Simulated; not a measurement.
# CsO10Ba2Nb3, r2SCAN: a self-consistent calculation at fixed positions

Program: an electronic-structure code (development build), plane waves with its own PAW datasets. The cell matches entry 1526807 of the Crystallography Open Database, at 1.037 times its volume per atom.

## Input

Lengths are in Å, energies in eV and positions fractional. Keys for the starting density, mixing and convergence are left out.

```yaml
crystal:
  lattice:
    - [4.025044, 0.0, 0.0]
    - [0.0, 4.025044, 0.0]
    - [0.0, 0.0, 15.76899]
  atoms:
    - { symbol: Cs, position: [0.5, 0.5, 0.5] }
    - { symbol: O, position: [0.0, 0.0, 0.402] }
    - { symbol: O, position: [0.0, 0.0, 0.598] }
    - { symbol: O, position: [0.0, 0.5, 0.268] }
    - { symbol: O, position: [0.5, 0.0, 0.268] }
    - { symbol: O, position: [0.0, 0.5, 0.732] }
    - { symbol: O, position: [0.5, 0.0, 0.732] }
    - { symbol: Ba, position: [0.5, 0.5, 0.1437] }
    - { symbol: Ba, position: [0.5, 0.5, 0.8563] }
    - { symbol: Nb, position: [0.0, 0.0, 0.2908] }
    - { symbol: Nb, position: [0.0, 0.0, 0.7092] }
    - { symbol: O, position: [0.0, 0.0, 0.122] }
    - { symbol: O, position: [0.0, 0.0, 0.878] }
    - { symbol: O, position: [0.0, 0.5, 0.0] }
    - { symbol: O, position: [0.5, 0.0, 0.0] }
    - { symbol: Nb, position: [0.0, 0.0, 0.0] }
kpoints:
  mp_grid: { grid: [5, 5, 2], shift: [0.5, 0.5, 0.5] }
magnetization:
  spin_polarized: false
scf:
  occupations: { method: fermi_dirac }
  lower_state_search: "off"
hamiltonian:
  pseudopotentials: { kind: paw }
  xc: r2scan
basis:
  ecutwfc: 500
```

## Result

- Free energy: -37014.2782 eV per cell, -2313.3924 eV per atom (its zero depends on the PAW datasets)
- Energy extrapolated to zero smearing: -37014.2782 eV per cell
- Valence electrons: 128
- k-points at the start of the run: 6
- Spin: not polarised

Electrons near each atom are the smooth valence density's integral over a sphere (radii in Å: Cs 1.40, O 0.95, Ba 1.40, Nb 1.40). The spheres may overlap, only waves up to 11 Å⁻¹ are summed, and the values aren't ionic charges.

| Atom | Electrons |
|---|---|
| Cs 1 | 6.67 |
| O 2 | 5.75 |
| O 3 | 5.75 |
| O 4 | 5.75 |
| O 5 | 5.75 |
| O 6 | 5.75 |
| O 7 | 5.75 |
| Ba 8 | 7.38 |
| Ba 9 | 7.38 |
| Nb 10 | 11.97 |
| Nb 11 | 11.97 |
| O 12 | 5.75 |
| O 13 | 5.75 |
| O 14 | 5.79 |
| O 15 | 5.79 |
| Nb 16 | 12.08 |

Long-wave Fourier components of the smooth valence density, as its integral over the cell times exp(-iG·r), in electrons:

| h k l | d, Å | Re | Im |
|---|---|---|---|
| 0 0 1 | 15.769 | 17.5 | 0.00 |
| 0 0 2 | 7.885 | -11.6 | 0.00 |
| 0 0 3 | 5.256 | 19.7 | 0.00 |
| 0 1 0 | 4.025 | 31.2 | 0.00 |
| 1 0 0 | 4.025 | 31.2 | 0.00 |
| 0 0 4 | 3.942 | 23.0 | 0.00 |
| 0 1 1 | 3.900 | 1.38 | 0.00 |
| 0 1 -1 | 3.900 | 1.38 | 0.00 |
| 1 0 1 | 3.900 | 1.38 | 0.00 |
| 1 0 -1 | 3.900 | 1.38 | 0.00 |
| 0 1 2 | 3.585 | -3.90 | 0.00 |
| 0 1 -2 | 3.585 | -3.90 | 0.00 |
| 1 0 2 | 3.585 | -3.90 | 0.00 |
| 1 0 -2 | 3.585 | -3.90 | 0.00 |

This state isn't known to be the ground state.
